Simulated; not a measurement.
# RuSr2H6, RPBE: a self-consistent calculation at fixed positions

Program: an electronic-structure code (development build), plane waves with its own PAW datasets. The cell is strained, with displaced atoms. It was generated, and needn't be a real material.

## Input

Lengths are in Å, energies in eV and positions fractional. Keys for the starting density, mixing and convergence are left out.

```yaml
crystal:
  lattice:
    - [0.011265, 3.683477, 3.761212]
    - [3.779703, 0.012573, 3.759904]
    - [3.802107, 3.704573, -0.009831]
  atoms:
    - { symbol: Ru, position: [0.988881, 0.004858, 0.996984] }
    - { symbol: Sr, position: [0.254382, 0.239428, 0.247678] }
    - { symbol: Sr, position: [0.76882, 0.749042, 0.749062] }
    - { symbol: H, position: [0.774832, 0.237732, 0.204273] }
    - { symbol: H, position: [0.232583, 0.766792, 0.209307] }
    - { symbol: H, position: [0.214525, 0.78732, 0.762834] }
    - { symbol: H, position: [0.785477, 0.200584, 0.792899] }
    - { symbol: H, position: [0.209285, 0.224885, 0.774897] }
    - { symbol: H, position: [0.784439, 0.79669, 0.206604] }
kpoints:
  mp_grid: { grid: [4, 4, 4], shift: [0.5, 0.5, 0.5] }
magnetization:
  spin_polarized: false
scf:
  occupations: { method: cold, width: 0.1862 }
  lower_state_search: "off"
hamiltonian:
  pseudopotentials: { kind: paw }
  xc: rpbe
basis:
  ecutwfc: 420
```

## Result

- Free energy: -13088.0126 eV per cell, -1454.2236 eV per atom (its zero depends on the PAW datasets)
- Energy extrapolated to zero smearing: -13088.0126 eV per cell
- Valence electrons: 42
- k-points at the start of the run: 32
- Spin: not polarised

Electrons near each atom are the smooth valence density's integral over a sphere (radii in Å: Ru 1.40, Sr 1.40, H 0.66). The spheres may overlap, only waves up to 11 Å⁻¹ are summed, and the values aren't ionic charges.

| Atom | Electrons |
|---|---|
| Ru 1 | 16.06 |
| Sr 2 | 8.07 |
| Sr 3 | 8.07 |
| H 4 | 0.72 |
| H 5 | 0.72 |
| H 6 | 0.71 |
| H 7 | 0.81 |
| H 8 | 0.73 |
| H 9 | 0.78 |

Long-wave Fourier components of the smooth valence density, as its integral over the cell times exp(-iG·r), in electrons:

| h k l | d, Å | Re | Im |
|---|---|---|---|
| 0 0 1 | 4.345 | 13.8 | 0.28 |
| 1 1 1 | 4.330 | 12.6 | 0.78 |
| 1 0 0 | 4.313 | 14.1 | 0.83 |
| 0 1 0 | 4.311 | 13.9 | -0.38 |
| 0 1 1 | 3.785 | 1.63 | -0.60 |
| 1 1 0 | 3.765 | 1.72 | 0.98 |
| 1 0 1 | 3.688 | 1.65 | 2.22 |
| 1 0 -1 | 2.673 | 15.4 | -0.14 |
| 1 2 1 | 2.666 | 15.3 | 0.59 |
| 1 1 2 | 2.653 | 15.2 | 0.41 |
| 0 1 -1 | 2.638 | 15.2 | -0.43 |
| 2 1 1 | 2.632 | 14.9 | 0.45 |
| 1 -1 0 | 2.630 | 15.0 | 0.19 |
| 0 1 2 | 2.284 | 6.69 | 0.01 |

This state isn't known to be the ground state.
